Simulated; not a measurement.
# NMn, a composed functional: a self-consistent calculation at fixed positions

Program: an electronic-structure code (development build), plane waves with its own PAW datasets. The system is an isolated atom, molecule or cluster in a periodic box.

## Input

Lengths are in Å, energies in eV and positions fractional. Keys for the starting density, mixing and convergence are left out.

```yaml
crystal:
  lattice:
    - [9.649269, 0.0, 0.0]
    - [0.0, 8.695118, 0.0]
    - [0.0, 0.0, 10.016768]
  atoms:
    - { symbol: "N", position: [0.596603387, 0.523632917, 0.387287607], spin: 3.0 }
    - { symbol: Mn, position: [0.403396613, 0.476367083, 0.612712393], spin: 5.0 }
kpoints:
  mp_grid: { grid: [1, 1, 1], shift: [0.0, 0.0, 0.0] }
magnetization:
  spin_polarized: true
scf:
  occupations: { method: fermi_dirac, width: 0.0407 }
hamiltonian:
  pseudopotentials: { kind: paw }
  xc: { exchange: { slater: 0.42, rpw86: 0.58 }, correlation: lyp }
basis:
  ecutwfc: 420
```

## Result

- Free energy: -4248.9867 eV per cell, -2124.4933 eV per atom (its zero depends on the PAW datasets)
- Energy extrapolated to zero smearing: -4248.9865 eV per cell
- Valence electrons: 20
- k-points at the start of the run: 1
- Spin: collinear
- Total spin moment of the cell: about 8.0 μB

Electrons near each atom are the smooth valence density's integral over a sphere (radii in Å: N 1.02, Mn 1.40). The spheres may overlap, only waves up to 11 Å⁻¹ are summed, and the values aren't ionic charges. The spin moments are the program's own, from other spheres that don't overlap.

| Atom | Electrons | Spin moment, μB |
|---|---|---|
| N 1 | 4.09 | 2.38 |
| Mn 2 | 13.50 | 4.88 |

Long-wave Fourier components of the smooth valence density, as its integral over the cell times exp(-iG·r), in electrons:

| h k l | d, Å | Re | Im |
|---|---|---|---|
| 0 0 1 | 10.017 | -14.5 | 5.99 |
| 1 0 0 | 9.649 | -15.6 | -5.24 |
| 0 1 0 | 8.695 | -18.7 | -1.35 |
| 1 0 1 | 6.949 | 18.2 | -0.90 |
| 1 0 -1 | 6.949 | 4.57 | 8.53 |
| 0 1 1 | 6.566 | 15.3 | -4.66 |
| 0 1 -1 | 6.566 | 11.8 | 6.63 |
| 1 1 0 | 6.459 | 13.1 | 6.00 |
| 1 -1 0 | 6.459 | 16.2 | 3.88 |
| 1 1 1 | 5.429 | -17.4 | -0.40 |
| 1 1 -1 | 5.429 | -1.82 | -8.39 |
| 1 -1 1 | 5.429 | -16.9 | 2.10 |
| 1 -1 -1 | 5.429 | -6.79 | -7.78 |
| 0 0 2 | 5.008 | 2.58 | -8.21 |

This state isn't known to be the ground state.
